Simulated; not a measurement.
# Cr2F8C4, PBEsol: a self-consistent calculation at fixed positions

Program: an electronic-structure code (development build), plane waves with its own PAW datasets. The cell is a known structure type with other elements put in, at an estimated volume. It was generated, and needn't be a real material.

## Input

Lengths are in Å, energies in eV and positions fractional. Keys for the starting density, mixing and convergence are left out.

```yaml
crystal:
  lattice:
    - [5.8410704, 0.0, 0.0]
    - [0.0, 5.26558599, 0.0]
    - [-2.36516194, 0.0, 5.34737708]
  atoms:
    - { symbol: Cr, position: [0.0, 0.0, 0.0] }
    - { symbol: Cr, position: [0.5, 0.5, 0.5] }
    - { symbol: F, position: [0.8893, 0.2305, 0.2625] }
    - { symbol: F, position: [0.6107, 0.7305, 0.2375] }
    - { symbol: F, position: [0.1107, 0.7695, 0.7375] }
    - { symbol: F, position: [0.3893, 0.2695, 0.7625] }
    - { symbol: F, position: [0.8214, 0.1954, 0.6104] }
    - { symbol: F, position: [0.6786, 0.6954, 0.8896] }
    - { symbol: F, position: [0.1786, 0.8046, 0.3896] }
    - { symbol: F, position: [0.3214, 0.3046, 0.1104] }
    - { symbol: C, position: [0.9168, 0.1218, 0.4619] }
    - { symbol: C, position: [0.5832, 0.6218, 0.0381] }
    - { symbol: C, position: [0.0832, 0.8782, 0.5381] }
    - { symbol: C, position: [0.4168, 0.3782, 0.9619] }
kpoints:
  mp_grid: { grid: [4, 4, 4], shift: [0.5, 0.0, 0.5] }
magnetization:
  spin_polarized: false
scf:
  occupations: { method: fermi_dirac }
  lower_state_search: "off"
hamiltonian:
  pseudopotentials: { kind: paw }
  xc: pbesol
basis:
  ecutwfc: 420
```

## Result

- Free energy: -14057.7613 eV per cell, -1004.1258 eV per atom (its zero depends on the PAW datasets)
- Energy extrapolated to zero smearing: -14057.4928 eV per cell
- Valence electrons: 100
- k-points at the start of the run: 24
- Spin: not polarised

Electrons near each atom are the smooth valence density's integral over a sphere (radii in Å: Cr 1.40, F 0.96, C 1.06). The spheres may overlap, only waves up to 11 Å⁻¹ are summed, and the values aren't ionic charges.

| Atom | Electrons |
|---|---|
| Cr 1 | 13.06 |
| Cr 2 | 13.06 |
| F 3 | 6.95 |
| F 4 | 6.95 |
| F 5 | 6.95 |
| F 6 | 6.95 |
| F 7 | 6.93 |
| F 8 | 6.93 |
| F 9 | 6.93 |
| F 10 | 6.93 |
| C 11 | 5.78 |
| C 12 | 5.78 |
| C 13 | 5.78 |
| C 14 | 5.78 |

Long-wave Fourier components of the smooth valence density, as its integral over the cell times exp(-iG·r), in electrons:

| h k l | d, Å | Re | Im |
|---|---|---|---|
| 1 0 -1 | 4.897 | 0.45 | 0.00 |
| 0 1 1 | 3.752 | 7.60 | 0.00 |
| 0 1 -1 | 3.752 | 7.60 | 0.00 |
| 1 1 0 | 3.750 | 33.5 | 0.00 |
| 1 -1 0 | 3.750 | 33.5 | 0.00 |
| 1 1 -1 | 3.586 | -6.36 | 0.00 |
| 1 -1 -1 | 3.586 | 6.36 | 0.00 |
| 1 0 1 | 3.189 | 5.80 | 0.00 |
| 1 1 1 | 2.728 | -27.2 | 0.00 |
| 1 -1 1 | 2.728 | 27.2 | 0.00 |
| 0 0 2 | 2.674 | 8.44 | 0.00 |
| 2 0 0 | 2.671 | 12.4 | 0.00 |
| 0 2 0 | 2.633 | -16.1 | 0.00 |
| 1 1 -2 | 2.545 | 15.7 | 0.00 |

This state isn't known to be the ground state.
